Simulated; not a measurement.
# HfLi2F6, r2SCAN: a self-consistent calculation at fixed positions

Program: an electronic-structure code (development build), plane waves with its own PAW datasets. The cell is a known structure type with other elements put in, at an estimated volume, with no exact symmetry. It was generated, and needn't be a real material.

## Input

Lengths are in Å, energies in eV and positions fractional. Keys for the starting density, mixing and convergence are left out.

```yaml
crystal:
  lattice:
    - [2.55813093, 4.30392335, 0.01995799]
    - [-2.5121876, 4.27739745, 0.060842]
    - [-0.03817215, 0.04355682, 4.49465899]
  atoms:
    - { symbol: Hf, position: [0.986927, 0.01417, 0.014461] }
    - { symbol: Li, position: [0.340252, 0.328028, 0.507376] }
    - { symbol: Li, position: [0.670142, 0.668184, 0.497841] }
    - { symbol: F, position: [0.022471, 0.314344, 0.240384] }
    - { symbol: F, position: [0.667302, 0.001441, 0.238969] }
    - { symbol: F, position: [0.343916, 0.667517, 0.253011] }
    - { symbol: F, position: [0.681192, 0.332868, 0.719002] }
    - { symbol: F, position: [0.304728, 0.99447, 0.734108] }
    - { symbol: F, position: [0.013688, 0.684524, 0.736049] }
kpoints:
  mp_grid: { grid: [4, 4, 4], shift: [0.5, 0.0, 0.0] }
magnetization:
  spin_polarized: false
scf:
  occupations: { method: fermi_dirac }
  lower_state_search: "off"
hamiltonian:
  pseudopotentials: { kind: paw }
  xc: r2scan
basis:
  ecutwfc: 500
```

## Result

- Free energy: -21017.4856 eV per cell, -2335.2762 eV per atom (its zero depends on the PAW datasets)
- Energy extrapolated to zero smearing: -21017.4856 eV per cell
- Valence electrons: 74
- k-points at the start of the run: 32
- Spin: not polarised

Electrons near each atom are the smooth valence density's integral over a sphere (radii in Å: Hf 1.40, Li 1.40, F 0.96). The spheres may overlap, only waves up to 11 Å⁻¹ are summed, and the values aren't ionic charges.

| Atom | Electrons |
|---|---|
| Hf 1 | 24.62 |
| Li 2 | 3.46 |
| Li 3 | 3.51 |
| F 4 | 6.83 |
| F 5 | 6.83 |
| F 6 | 6.78 |
| F 7 | 6.79 |
| F 8 | 6.80 |
| F 9 | 6.79 |

Long-wave Fourier components of the smooth valence density, as its integral over the cell times exp(-iG·r), in electrons:

| h k l | d, Å | Re | Im |
|---|---|---|---|
| 0 0 1 | 4.494 | 14.7 | -1.89 |
| 1 0 0 | 4.385 | 19.5 | 0.30 |
| 0 1 0 | 4.344 | 19.8 | -1.66 |
| 1 1 0 | 4.290 | 20.7 | -1.04 |
| 0 1 1 | 3.162 | 19.1 | -3.14 |
| 1 0 -1 | 3.146 | 19.6 | 1.21 |
| 1 1 1 | 3.133 | 18.4 | 0.46 |
| 1 0 1 | 3.131 | 20.2 | 1.47 |
| 0 1 -1 | 3.086 | 20.6 | 0.15 |
| 1 1 -1 | 3.074 | 18.0 | -0.34 |
| 1 -1 0 | 2.535 | 5.47 | 2.99 |
| 2 1 0 | 2.502 | 3.10 | 1.46 |
| 1 2 0 | 2.479 | 3.33 | -0.81 |
| 0 0 2 | 2.247 | -9.69 | -7.02 |

This state isn't known to be the ground state.
